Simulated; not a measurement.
# Se6Cl2Ag2Hg4, a composed functional: a self-consistent calculation at fixed positions

Program: an electronic-structure code (development build), plane waves with its own PAW datasets. The cell is a known structure type with other elements put in, then strained and with its atoms displaced. It was generated, and needn't be a real material.

## Input

Lengths are in Å, energies in eV and positions fractional. Keys for the starting density, mixing and convergence are left out.

```yaml
crystal:
  lattice:
    - [8.036816, -0.113149, 0.062032]
    - [-0.058274, 3.980811, -0.017133]
    - [-2.663404, -0.006361, 10.601339]
  atoms:
    - { symbol: Se, position: [0.043472, 0.234431, 0.148666] }
    - { symbol: Se, position: [0.930146, 0.757306, 0.851781] }
    - { symbol: Se, position: [0.200871, 0.201241, 0.66543] }
    - { symbol: Se, position: [0.828186, 0.753706, 0.343005] }
    - { symbol: Cl, position: [0.587118, 0.294089, 0.882535] }
    - { symbol: Cl, position: [0.3955, 0.760636, 0.095714] }
    - { symbol: Ag, position: [0.062518, 0.207775, 0.412743] }
    - { symbol: Ag, position: [0.982754, 0.742235, 0.588581] }
    - { symbol: Se, position: [0.721273, 0.243281, 0.602463] }
    - { symbol: Se, position: [0.302372, 0.732318, 0.406822] }
    - { symbol: Hg, position: [0.520188, 0.240897, 0.335721] }
    - { symbol: Hg, position: [0.461443, 0.710404, 0.668717] }
    - { symbol: Hg, position: [0.209243, 0.273813, 0.938976] }
    - { symbol: Hg, position: [0.798207, 0.729438, 0.05655] }
kpoints:
  mp_grid: { grid: [3, 5, 2], shift: [0.0, 0.0, 0.5] }
magnetization:
  spin_polarized: false
scf:
  occupations: { method: methfessel_paxton, width: 0.0708 }
  lower_state_search: "off"
hamiltonian:
  pseudopotentials: { kind: paw }
  xc: { exchange: pbe, correlation: vwn5 }
basis:
  ecutwfc: 420
```

## Result

- Free energy: -106164.8067 eV per cell, -7583.2005 eV per atom (its zero depends on the PAW datasets)
- Energy extrapolated to zero smearing: -106164.8071 eV per cell
- Valence electrons: 228
- k-points at the start of the run: 15
- Spin: not polarised

Electrons near each atom are the smooth valence density's integral over a sphere (radii in Å: Se 1.40, Cl 1.28, Ag 1.40, Hg 1.40). The spheres may overlap, only waves up to 11 Å⁻¹ are summed, and the values aren't ionic charges.

| Atom | Electrons |
|---|---|
| Se 1 | 14.81 |
| Se 2 | 14.77 |
| Se 3 | 15.01 |
| Se 4 | 14.90 |
| Cl 5 | 6.18 |
| Cl 6 | 6.18 |
| Ag 7 | 18.07 |
| Ag 8 | 18.07 |
| Se 9 | 14.76 |
| Se 10 | 14.89 |
| Hg 11 | 18.42 |
| Hg 12 | 18.43 |
| Hg 13 | 18.38 |
| Hg 14 | 18.45 |

Long-wave Fourier components of the smooth valence density, as its integral over the cell times exp(-iG·r), in electrons:

| h k l | d, Å | Re | Im |
|---|---|---|---|
| 0 0 1 | 10.621 | -27.3 | 2.75 |
| 1 0 0 | 7.807 | 29.5 | -5.94 |
| 1 0 -1 | 7.148 | -0.74 | 7.32 |
| 1 0 1 | 5.682 | 14.3 | 3.76 |
| 0 0 2 | 5.311 | 14.5 | 1.53 |
| 1 0 -2 | 4.971 | 9.90 | 1.25 |
| 2 0 -1 | 3.981 | -21.9 | 8.85 |
| 0 1 0 | 3.979 | 0.23 | 0.85 |
| 1 0 2 | 3.976 | 28.2 | -4.21 |
| 2 0 0 | 3.904 | 10.4 | 7.06 |
| 0 1 -1 | 3.737 | 2.81 | 3.55 |
| 0 1 1 | 3.716 | -14.8 | -4.08 |
| 1 -1 0 | 3.589 | 38.7 | -5.30 |
| 2 0 -2 | 3.574 | -21.4 | -2.25 |

This state isn't known to be the ground state.
